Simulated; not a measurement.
# KBaCd2Sb2F2, r2SCAN: a self-consistent calculation at fixed positions

Program: an electronic-structure code (development build), plane waves with its own PAW datasets. The cell is a crystal's, with a point defect. It was generated, and needn't be a real material.

## Input

Lengths are in Å, energies in eV and positions fractional. Keys for the starting density, mixing and convergence are left out.

```yaml
crystal:
  lattice:
    - [4.645007, 0.024935, -0.029675]
    - [0.024935, 4.500964, -0.05789]
    - [-0.06312, -0.123132, 9.910018]
  atoms:
    - { symbol: K, position: [0.277797, 0.232882, 0.35492] }
    - { symbol: Ba, position: [0.743195, 0.753799, 0.650929] }
    - { symbol: Cd, position: [0.245735, 0.750205, 0.002607] }
    - { symbol: Cd, position: [0.749563, 0.242766, 0.990746] }
    - { symbol: Sb, position: [0.234777, 0.224888, 0.828093] }
    - { symbol: Sb, position: [0.744881, 0.760449, 0.194939] }
    - { symbol: F, position: [0.238407, 0.755024, 0.490655] }
    - { symbol: F, position: [0.728619, 0.230715, 0.495289] }
kpoints:
  mp_grid: { grid: [4, 4, 2], shift: [0.0, 0.0, 0.5] }
magnetization:
  spin_polarized: false
scf:
  occupations: { method: fermi_dirac }
  lower_state_search: "off"
hamiltonian:
  pseudopotentials: { kind: paw }
  xc: r2scan
basis:
  ecutwfc: 500
```

## Result

- Free energy: -38668.2562 eV per cell, -4833.5320 eV per atom (its zero depends on the PAW datasets)
- Energy extrapolated to zero smearing: -38668.2336 eV per cell
- Valence electrons: 103
- k-points at the start of the run: 16
- Spin: not polarised

Electrons near each atom are the smooth valence density's integral over a sphere (radii in Å: K 1.40, Ba 1.40, Cd 1.40, Sb 1.40, F 0.96). The spheres may overlap, only waves up to 11 Å⁻¹ are summed, and the values aren't ionic charges.

| Atom | Electrons |
|---|---|
| K 1 | 7.87 |
| Ba 2 | 7.30 |
| Cd 3 | 18.75 |
| Cd 4 | 18.74 |
| Sb 5 | 13.24 |
| Sb 6 | 13.02 |
| F 7 | 6.69 |
| F 8 | 6.70 |

Long-wave Fourier components of the smooth valence density, as its integral over the cell times exp(-iG·r), in electrons:

| h k l | d, Å | Re | Im |
|---|---|---|---|
| 0 0 1 | 9.907 | 25.5 | -0.12 |
| 0 0 2 | 4.954 | 27.3 | 5.72 |
| 1 0 0 | 4.644 | -0.67 | -0.79 |
| 0 1 0 | 4.500 | 5.21 | -0.72 |
| 1 0 -1 | 4.226 | -7.60 | -2.70 |
| 1 0 1 | 4.185 | 11.5 | 1.27 |
| 0 1 -1 | 4.136 | -11.7 | -1.08 |
| 0 1 1 | 4.059 | 12.4 | -0.15 |
| 1 0 -2 | 3.410 | -21.9 | -2.34 |
| 0 1 -2 | 3.373 | -25.3 | -3.40 |
| 1 0 2 | 3.367 | 21.7 | -1.90 |
| 0 0 3 | 3.302 | 7.82 | 3.06 |
| 0 1 2 | 3.290 | 24.8 | -0.39 |
| 1 1 0 | 3.249 | 11.8 | 0.96 |

This state isn't known to be the ground state.
